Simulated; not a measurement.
# O8Li2Fe2P2, PBE: a self-consistent calculation at fixed positions

Program: an electronic-structure code (development build), plane waves with its own PAW datasets. The cell is strained, with displaced atoms. It was generated, and needn't be a real material.

## Input

Lengths are in Å, energies in eV and positions fractional. Keys for the starting density, mixing and convergence are left out.

```yaml
crystal:
  lattice:
    - [2.767084, 4.093049, 0.012608]
    - [2.712337, -4.056428, -0.074104]
    - [0.068569, -0.064676, -5.879011]
  atoms:
    - { symbol: O, position: [0.73898, 0.790409, 0.744376] }
    - { symbol: O, position: [0.31471, 0.241246, 0.238235] }
    - { symbol: O, position: [0.718763, 0.706353, 0.266135] }
    - { symbol: O, position: [0.265454, 0.287571, 0.754941] }
    - { symbol: Li, position: [0.704646, 0.348656, 0.743798] }
    - { symbol: Li, position: [0.355158, 0.710486, 0.231207] }
    - { symbol: Fe, position: [0.004421, 0.019002, 0.033378] }
    - { symbol: Fe, position: [0.959212, 0.974548, 0.515822] }
    - { symbol: P, position: [0.325693, 0.626518, 0.748971] }
    - { symbol: P, position: [0.660866, 0.349157, 0.254851] }
    - { symbol: O, position: [0.24559, 0.764265, 0.971011] }
    - { symbol: O, position: [0.798811, 0.26422, 0.436335] }
    - { symbol: O, position: [0.725254, 0.257496, 0.031084] }
    - { symbol: O, position: [0.279332, 0.779322, 0.530826] }
kpoints:
  mp_grid: { grid: [4, 4, 3], shift: [0.0, 0.5, 0.0] }
magnetization:
  spin_polarized: false
scf:
  occupations: { method: fermi_dirac }
  lower_state_search: "off"
hamiltonian:
  pseudopotentials: { kind: paw }
  xc: pbe
basis:
  ecutwfc: 420
```

## Result

- Free energy: -15422.3300 eV per cell, -1101.5950 eV per atom (its zero depends on the PAW datasets)
- Energy extrapolated to zero smearing: -15422.2445 eV per cell
- Valence electrons: 96
- k-points at the start of the run: 24
- Spin: not polarised

Electrons near each atom are the smooth valence density's integral over a sphere (radii in Å: O 0.95, Li 1.40, Fe 1.40, P 1.39). The spheres may overlap, only waves up to 11 Å⁻¹ are summed, and the values aren't ionic charges.

| Atom | Electrons |
|---|---|
| O 1 | 5.76 |
| O 2 | 5.88 |
| O 3 | 5.83 |
| O 4 | 5.84 |
| Li 5 | 3.86 |
| Li 6 | 4.69 |
| Fe 7 | 15.79 |
| Fe 8 | 16.41 |
| P 9 | 8.24 |
| P 10 | 10.18 |
| O 11 | 5.85 |
| O 12 | 6.11 |
| O 13 | 6.00 |
| O 14 | 5.90 |

Long-wave Fourier components of the smooth valence density, as its integral over the cell times exp(-iG·r), in electrons:

| h k l | d, Å | Re | Im |
|---|---|---|---|
| 0 0 1 | 5.877 | 0.07 | -2.77 |
| 1 0 0 | 4.575 | 17.6 | 3.46 |
| 0 1 0 | 4.517 | 20.8 | 0.35 |
| 1 -1 0 | 4.074 | 20.8 | 1.63 |
| 0 1 1 | 3.637 | -5.43 | -5.18 |
| 1 0 1 | 3.623 | 3.57 | -3.61 |
| 1 0 -1 | 3.598 | -5.62 | -5.47 |
| 0 1 -1 | 3.529 | 4.65 | -3.86 |
| 1 -1 -1 | 3.383 | 3.90 | -2.41 |
| 1 -1 1 | 3.314 | -5.30 | -2.44 |
| 0 0 2 | 2.938 | 12.9 | -5.72 |
| 1 1 0 | 2.739 | 26.8 | 0.57 |
| 1 1 1 | 2.505 | -2.25 | -4.74 |
| 0 1 2 | 2.499 | 23.7 | -5.26 |

This state isn't known to be the ground state.
